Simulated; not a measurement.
# As4S8Na4, r2SCAN: a self-consistent calculation at fixed positions

Program: an electronic-structure code (development build), plane waves with its own PAW datasets. The cell is strained, with displaced atoms. It was generated, and needn't be a real material.

## Input

Lengths are in Å, energies in eV and positions fractional. Keys for the starting density, mixing and convergence are left out.

```yaml
crystal:
  lattice:
    - [6.098425, 0.083376, -0.038696]
    - [0.160655, 11.115179, -0.121764]
    - [-0.335613, -0.064171, 5.60687]
  atoms:
    - { symbol: As, position: [0.481698, 0.141324, 0.799886] }
    - { symbol: As, position: [0.529834, 0.651001, 0.666802] }
    - { symbol: As, position: [0.566147, 0.877771, 0.211656] }
    - { symbol: As, position: [0.497802, 0.343391, 0.231355] }
    - { symbol: S, position: [0.504052, 0.178065, 0.379434] }
    - { symbol: S, position: [0.434344, 0.67079, 0.169594] }
    - { symbol: S, position: [0.462893, 0.832488, 0.622754] }
    - { symbol: S, position: [0.518927, 0.325949, 0.889079] }
    - { symbol: Na, position: [0.998746, 0.134014, 0.264914] }
    - { symbol: Na, position: [0.031437, 0.616865, 0.283523] }
    - { symbol: Na, position: [0.942424, 0.892438, 0.747163] }
    - { symbol: Na, position: [0.045679, 0.362048, 0.784348] }
    - { symbol: S, position: [0.071706, 0.371686, 0.288101] }
    - { symbol: S, position: [0.910239, 0.875661, 0.242074] }
    - { symbol: S, position: [0.851971, 0.614832, 0.721932] }
    - { symbol: S, position: [0.111132, 0.118461, 0.767511] }
kpoints:
  mp_grid: { grid: [3, 2, 3], shift: [0.5, 0.0, 0.5] }
magnetization:
  spin_polarized: false
scf:
  occupations: { method: methfessel_paxton, width: 0.0231 }
  lower_state_search: "off"
hamiltonian:
  pseudopotentials: { kind: paw }
  xc: r2scan
basis:
  ecutwfc: 500
```

## Result

- Free energy: -32666.2744 eV per cell, -2041.6422 eV per atom (its zero depends on the PAW datasets)
- Energy extrapolated to zero smearing: -32666.2744 eV per cell
- Valence electrons: 144
- k-points at the start of the run: 10
- Spin: not polarised

Electrons near each atom are the smooth valence density's integral over a sphere (radii in Å: As 1.40, S 1.32, Na 1.40). The spheres may overlap, only waves up to 11 Å⁻¹ are summed, and the values aren't ionic charges.

| Atom | Electrons |
|---|---|
| As 1 | 14.16 |
| As 2 | 14.50 |
| As 3 | 14.04 |
| As 4 | 14.68 |
| S 5 | 5.56 |
| S 6 | 5.19 |
| S 7 | 5.50 |
| S 8 | 5.86 |
| Na 9 | 8.26 |
| Na 10 | 8.28 |
| Na 11 | 8.24 |
| Na 12 | 8.27 |
| S 13 | 5.24 |
| S 14 | 5.46 |
| S 15 | 5.57 |
| S 16 | 5.34 |

Long-wave Fourier components of the smooth valence density, as the integral over the cell of the density times exp(-iG·r), in electrons:

| h k l | d, Å | Re | Im |
|---|---|---|---|
| 0 1 0 | 11.110 | 3.45 | -3.62 |
| 1 0 0 | 6.084 | -23.6 | 3.91 |
| 0 0 1 | 5.604 | -0.91 | -3.13 |
| 0 2 0 | 5.555 | -20.7 | 0.00 |
| 1 1 0 | 5.397 | -15.3 | 4.39 |
| 1 -1 0 | 5.277 | 12.4 | 4.79 |
| 0 1 -1 | 5.047 | 4.12 | -11.7 |
| 0 1 1 | 4.961 | 2.60 | -8.35 |
| 1 0 -1 | 4.263 | -3.28 | -0.35 |
| 1 2 0 | 4.158 | 12.9 | 3.21 |
| 1 -2 0 | 4.049 | 25.2 | 0.68 |
| 1 1 -1 | 4.028 | -14.4 | 11.5 |
| 1 0 1 | 3.993 | -1.70 | -1.07 |
| 0 2 -1 | 3.988 | -18.8 | 9.06 |

This state isn't known to be the ground state.
